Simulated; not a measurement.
# Rh4Sr4WO6Fe, PBE: a self-consistent calculation at fixed positions

Program: an electronic-structure code (development build), plane waves with its own PAW datasets. The cell is a stack of two films. It was generated, and needn't be a real material.

## Input

Lengths are in Å, energies in eV and positions fractional. Keys for the starting density, mixing and convergence are left out.

```yaml
crystal:
  lattice:
    - [5.467393, -0.068827, 0.015708]
    - [2.793302, -4.841869, 0.0036]
    - [0.02882, 0.009012, 10.38999]
  atoms:
    - { symbol: Rh, position: [0.250295, 0.394566, 0.083147] }
    - { symbol: Rh, position: [0.414815, 0.556207, 0.294552] }
    - { symbol: Rh, position: [0.748973, 0.397087, 0.077442] }
    - { symbol: Rh, position: [0.257179, 0.888357, 0.077806] }
    - { symbol: Sr, position: [0.755846, 0.894641, 0.241028] }
    - { symbol: Sr, position: [0.082235, 0.239436, 0.347624] }
    - { symbol: Sr, position: [0.98467, 0.360133, 0.647932] }
    - { symbol: Sr, position: [0.636017, 0.059197, 0.876958] }
    - { symbol: W, position: [0.634763, 0.035061, 0.531948] }
    - { symbol: O, position: [0.123013, 0.539356, 0.891017] }
    - { symbol: O, position: [0.959753, 0.875976, 0.642542] }
    - { symbol: O, position: [0.485626, 0.885341, 0.640076] }
    - { symbol: O, position: [0.675783, 0.522654, 0.885846] }
    - { symbol: O, position: [0.497887, 0.340192, 0.634235] }
    - { symbol: O, position: [0.140374, 0.05439, 0.890297] }
    - { symbol: Fe, position: [0.328585, 0.697065, 0.761428] }
kpoints:
  mp_grid: { grid: [4, 4, 2], shift: [0.5, 0.5, 0.5] }
magnetization:
  spin_polarized: false
scf:
  occupations: { method: fermi_dirac }
  lower_state_search: "off"
hamiltonian:
  pseudopotentials: { kind: paw }
  xc: pbe
basis:
  ecutwfc: 420
```

## Result

- Free energy: -58054.8883 eV per cell, -3628.4305 eV per atom (its zero depends on the PAW datasets)
- Energy extrapolated to zero smearing: -58054.6323 eV per cell
- Valence electrons: 174
- k-points at the start of the run: 16
- Spin: not polarised

Electrons near each atom are the smooth valence density's integral over a sphere (radii in Å: Rh 1.40, Sr 1.40, W 1.40, O 0.95, Fe 1.40). The spheres may overlap, only waves up to 11 Å⁻¹ are summed, and the values aren't ionic charges.

| Atom | Electrons |
|---|---|
| Rh 1 | 16.17 |
| Rh 2 | 16.05 |
| Rh 3 | 16.15 |
| Rh 4 | 16.11 |
| Sr 5 | 8.19 |
| Sr 6 | 8.18 |
| Sr 7 | 8.02 |
| Sr 8 | 8.06 |
| W 9 | 13.17 |
| O 10 | 5.47 |
| O 11 | 5.66 |
| O 12 | 5.74 |
| O 13 | 5.50 |
| O 14 | 5.73 |
| O 15 | 5.49 |
| Fe 16 | 15.54 |

Long-wave Fourier components of the smooth valence density, as its integral over the cell times exp(-iG·r), in electrons:

| h k l | d, Å | Re | Im |
|---|---|---|---|
| 0 0 1 | 10.390 | 25.3 | 0.73 |
| 0 0 2 | 5.195 | -4.54 | -24.2 |
| 0 1 0 | 4.806 | -11.4 | 0.09 |
| 1 1 0 | 4.803 | 20.0 | -1.57 |
| 1 0 0 | 4.701 | -18.3 | -18.2 |
| 1 1 1 | 4.367 | 8.78 | -15.7 |
| 0 1 -1 | 4.365 | -6.37 | -12.1 |
| 0 1 1 | 4.359 | -25.5 | 9.84 |
| 1 1 -1 | 4.353 | 12.2 | -14.5 |
| 1 0 1 | 4.293 | 3.85 | -14.9 |
| 1 0 -1 | 4.274 | 7.64 | -15.5 |
| 1 1 2 | 3.534 | -17.0 | 0.37 |
| 0 1 -2 | 3.531 | 15.8 | -19.1 |
| 0 1 2 | 3.525 | 6.16 | -23.5 |

This state isn't known to be the ground state.
